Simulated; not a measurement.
# Se8La6, r2SCAN: a self-consistent calculation at fixed positions

Program: an electronic-structure code (development build), plane waves with its own PAW datasets. The cell is a slab in vacuum. It was generated, and needn't be a real material.

## Input

Lengths are in Å, energies in eV and positions fractional. Keys for the starting density, mixing and convergence are left out.

```yaml
crystal:
  lattice:
    - [9.164432, 0.0, 0.0]
    - [-0.403264, -8.758202, 0.0]
    - [0.0, 0.0, 21.05356252]
  atoms:
    - { symbol: Se, position: [0.763412, 0.420536, 0.5825853] }
    - { symbol: Se, position: [0.992848, 0.518451, 0.40373215] }
    - { symbol: Se, position: [0.09041, 0.918173, 0.51668515] }
    - { symbol: Se, position: [0.322527, 0.521127, 0.46713628] }
    - { symbol: Se, position: [0.741111, 0.778546, 0.50583825] }
    - { symbol: Se, position: [0.480777, 0.166812, 0.47036] }
    - { symbol: Se, position: [0.102616, 0.271479, 0.57690242] }
    - { symbol: Se, position: [0.817362, 0.182967, 0.41424446] }
    - { symbol: La, position: [0.037597, 0.585031, 0.54834494] }
    - { symbol: La, position: [0.417418, 0.868311, 0.47112962] }
    - { symbol: La, position: [0.788286, 0.095289, 0.55041026] }
    - { symbol: La, position: [0.410864, 0.358605, 0.59626785] }
    - { symbol: La, position: [0.174136, 0.227719, 0.43414682] }
    - { symbol: La, position: [0.64347, 0.467312, 0.44424651] }
kpoints:
  mp_grid: { grid: [2, 2, 1], shift: [0.5, 0.0, 0.0] }
magnetization:
  spin_polarized: false
scf:
  occupations: { method: fermi_dirac }
  lower_state_search: "off"
hamiltonian:
  pseudopotentials: { kind: paw }
  xc: r2scan
efield:
  axis: 3
  dipole_correction: true
basis:
  ecutwfc: 500
```

## Result

- Free energy: -81434.1876 eV per cell, -5816.7277 eV per atom (its zero depends on the PAW datasets)
- Energy extrapolated to zero smearing: -81434.0839 eV per cell
- Valence electrons: 194
- k-points at the start of the run: 2
- Spin: not polarised

Electrons near each atom are the smooth valence density's integral over a sphere (radii in Å: Se 1.40, La 1.40). The spheres may overlap, only waves up to 11 Å⁻¹ are summed, and the values aren't ionic charges.

| Atom | Electrons |
|---|---|
| Se 1 | 15.10 |
| Se 2 | 14.93 |
| Se 3 | 15.01 |
| Se 4 | 15.12 |
| Se 5 | 15.03 |
| Se 6 | 15.22 |
| Se 7 | 15.12 |
| Se 8 | 14.98 |
| La 9 | 8.13 |
| La 10 | 8.17 |
| La 11 | 8.12 |
| La 12 | 8.13 |
| La 13 | 8.11 |
| La 14 | 8.13 |

Long-wave Fourier components of the smooth valence density, as its integral over the cell times exp(-iG·r), in electrons:

| h k l | d, Å | Re | Im |
|---|---|---|---|
| 0 0 1 | 21.054 | -177 | -3.24 |
| 0 0 2 | 10.527 | 132 | 5.92 |
| 1 0 0 | 9.155 | 19.4 | 8.75 |
| 0 1 0 | 8.758 | -23.7 | -35.4 |
| 1 0 1 | 8.395 | -14.8 | -6.46 |
| 1 0 -1 | 8.395 | -15.9 | -7.08 |
| 0 1 1 | 8.086 | 20.5 | 27.7 |
| 0 1 -1 | 8.086 | 15.8 | 29.2 |
| 0 0 3 | 7.018 | -74.9 | -7.63 |
| 1 0 2 | 6.908 | 4.97 | -2.53 |
| 1 0 -2 | 6.908 | 4.32 | 5.63 |
| 0 1 2 | 6.733 | -6.76 | -9.30 |
| 0 1 -2 | 6.733 | -1.00 | -11.0 |
| 1 -1 0 | 6.479 | -4.90 | 0.60 |

This state isn't known to be the ground state.
